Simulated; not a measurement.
# O8Bi4K4, LDA: a self-consistent calculation at fixed positions

Program: an electronic-structure code (development build), plane waves with its own PAW datasets. The cell is a slab in vacuum. It was generated, and needn't be a real material.

## Input

Lengths are in Å, energies in eV and positions fractional. Keys for the starting density, mixing and convergence are left out.

```yaml
crystal:
  lattice:
    - [5.521927, 0.0, 0.0]
    - [-0.142638, 5.622056, 0.0]
    - [0.0, 0.0, 24.98785658]
  atoms:
    - { symbol: O, position: [0.638431, 0.013262, 0.34880451] }
    - { symbol: O, position: [0.053074, 0.435503, 0.54328262] }
    - { symbol: O, position: [0.215141, 0.573371, 0.3575092] }
    - { symbol: O, position: [0.629347, 0.008104, 0.5556593] }
    - { symbol: O, position: [0.793104, 0.432282, 0.45593927] }
    - { symbol: O, position: [0.214392, 0.861818, 0.65119549] }
    - { symbol: O, position: [0.206585, 0.849417, 0.44690473] }
    - { symbol: O, position: [0.630737, 0.284367, 0.64236364] }
    - { symbol: Bi, position: [0.251475, 0.966679, 0.35326177] }
    - { symbol: Bi, position: [0.674678, 0.392241, 0.5506274] }
    - { symbol: Bi, position: [0.170493, 0.475659, 0.45094313] }
    - { symbol: Bi, position: [0.592196, 0.904871, 0.64824518] }
    - { symbol: K, position: [0.719545, 0.488032, 0.35378554] }
    - { symbol: K, position: [0.147072, 0.925143, 0.54853627] }
    - { symbol: K, position: [0.69746, 0.942532, 0.45195889] }
    - { symbol: K, position: [0.119832, 0.377589, 0.64779215] }
kpoints:
  mp_grid: { grid: [3, 3, 1], shift: [0.5, 0.0, 0.0] }
magnetization:
  spin_polarized: false
scf:
  occupations: { method: fermi_dirac }
hamiltonian:
  pseudopotentials: { kind: paw }
  xc: lda
basis:
  ecutwfc: 420
```

## Result

- Free energy: -58768.7928 eV per cell, -3673.0495 eV per atom (its zero depends on the PAW datasets)
- Energy extrapolated to zero smearing: -58768.7920 eV per cell
- Valence electrons: 144
- k-points at the start of the run: 5
- Spin: not polarised

Electrons near each atom are the smooth valence density's integral over a sphere (radii in Å: O 0.95, Bi 1.40, K 1.40). The spheres may overlap, only waves up to 11 Å⁻¹ are summed, and the values aren't ionic charges.

| Atom | Electrons |
|---|---|
| O 1 | 5.48 |
| O 2 | 5.58 |
| O 3 | 5.51 |
| O 4 | 5.55 |
| O 5 | 5.57 |
| O 6 | 5.51 |
| O 7 | 5.56 |
| O 8 | 5.54 |
| Bi 9 | 12.70 |
| Bi 10 | 12.80 |
| Bi 11 | 12.85 |
| Bi 12 | 12.80 |
| K 13 | 7.87 |
| K 14 | 7.90 |
| K 15 | 7.90 |
| K 16 | 7.86 |

Long-wave Fourier components of the smooth valence density, as its integral over the cell times exp(-iG·r), in electrons:

| h k l | d, Å | Re | Im |
|---|---|---|---|
| 0 0 1 | 24.988 | -111 | 0.36 |
| 0 0 2 | 12.494 | 37.6 | -0.25 |
| 0 0 3 | 8.329 | 22.3 | -0.20 |
| 0 0 4 | 6.247 | -33.0 | 0.44 |
| 0 1 0 | 5.622 | 2.89 | 0.76 |
| 1 0 0 | 5.520 | -4.39 | -2.30 |
| 0 1 1 | 5.485 | 7.62 | 4.09 |
| 0 1 -1 | 5.485 | -3.66 | -2.02 |
| 1 0 1 | 5.390 | -8.08 | -4.41 |
| 1 0 -1 | 5.390 | 8.30 | 4.78 |
| 0 1 2 | 5.127 | -21.1 | -9.38 |
| 0 1 -2 | 5.127 | -2.52 | 0.16 |
| 1 0 2 | 5.049 | 21.5 | 11.3 |
| 1 0 -2 | 5.049 | -3.78 | -2.81 |

This state isn't known to be the ground state.
